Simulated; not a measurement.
# Hf2Pt2, r2SCAN: a self-consistent calculation at fixed positions

Program: an electronic-structure code (development build), plane waves with its own PAW datasets. The cell is disordered. It was generated, and needn't be a real material.

## Input

Lengths are in Å, energies in eV and positions fractional. Keys for the starting density, mixing and convergence are left out.

```yaml
crystal:
  lattice:
    - [4.235388, 0.856921, -0.776153]
    - [-0.134925, 4.323336, 0.185041]
    - [-1.186145, 0.166436, 4.333981]
  atoms:
    - { symbol: Hf, position: [0.17576, 0.7397, 0.573122] }
    - { symbol: Hf, position: [0.620552, 0.167518, 0.595689] }
    - { symbol: Pt, position: [0.755336, 0.452878, 0.12436] }
    - { symbol: Pt, position: [0.266394, 0.1913, 0.953165] }
kpoints:
  mp_grid: { grid: [5, 4, 5], shift: [0.0, 0.5, 0.5] }
magnetization:
  spin_polarized: false
scf:
  occupations: { method: methfessel_paxton, width: 0.1165 }
  lower_state_search: "off"
hamiltonian:
  pseudopotentials: { kind: paw }
  xc: r2scan
basis:
  ecutwfc: 500
```

## Result

- Free energy: -56540.6772 eV per cell, -14135.1693 eV per atom (its zero depends on the PAW datasets)
- Energy extrapolated to zero smearing: -56540.6775 eV per cell
- Valence electrons: 88
- k-points at the start of the run: 50
- Spin: not polarised

Electrons near each atom are the smooth valence density's integral over a sphere (radii in Å: Hf 1.40, Pt 1.40). The spheres may overlap, only waves up to 11 Å⁻¹ are summed, and the values aren't ionic charges.

| Atom | Electrons |
|---|---|
| Hf 1 | 24.18 |
| Hf 2 | 24.34 |
| Pt 3 | 17.32 |
| Pt 4 | 17.45 |

Long-wave Fourier components of the smooth valence density, as its integral over the cell times exp(-iG·r), in electrons:

| h k l | d, Å | Re | Im |
|---|---|---|---|
| 0 1 0 | 4.214 | 0.68 | -14.3 |
| 0 0 1 | 4.026 | -12.6 | 15.0 |
| 1 0 0 | 3.897 | -6.51 | -4.06 |
| 1 0 -1 | 3.736 | -10.1 | 6.29 |
| 1 1 0 | 3.225 | 11.8 | 12.6 |
| 0 1 1 | 3.194 | -8.48 | -2.28 |
| 1 1 -1 | 2.864 | -4.62 | -34.8 |
| 1 -1 -1 | 2.732 | 32.1 | 9.20 |
| 0 1 -1 | 2.692 | -10.3 | -25.1 |
| 1 -1 0 | 2.598 | -24.1 | -23.7 |
| 1 0 1 | 2.335 | 10.4 | -2.04 |
| 1 1 1 | 2.272 | -34.7 | -21.2 |
| 1 0 -2 | 2.231 | -11.3 | -13.9 |
| 2 0 -1 | 2.165 | -17.6 | 22.3 |

This state isn't known to be the ground state.
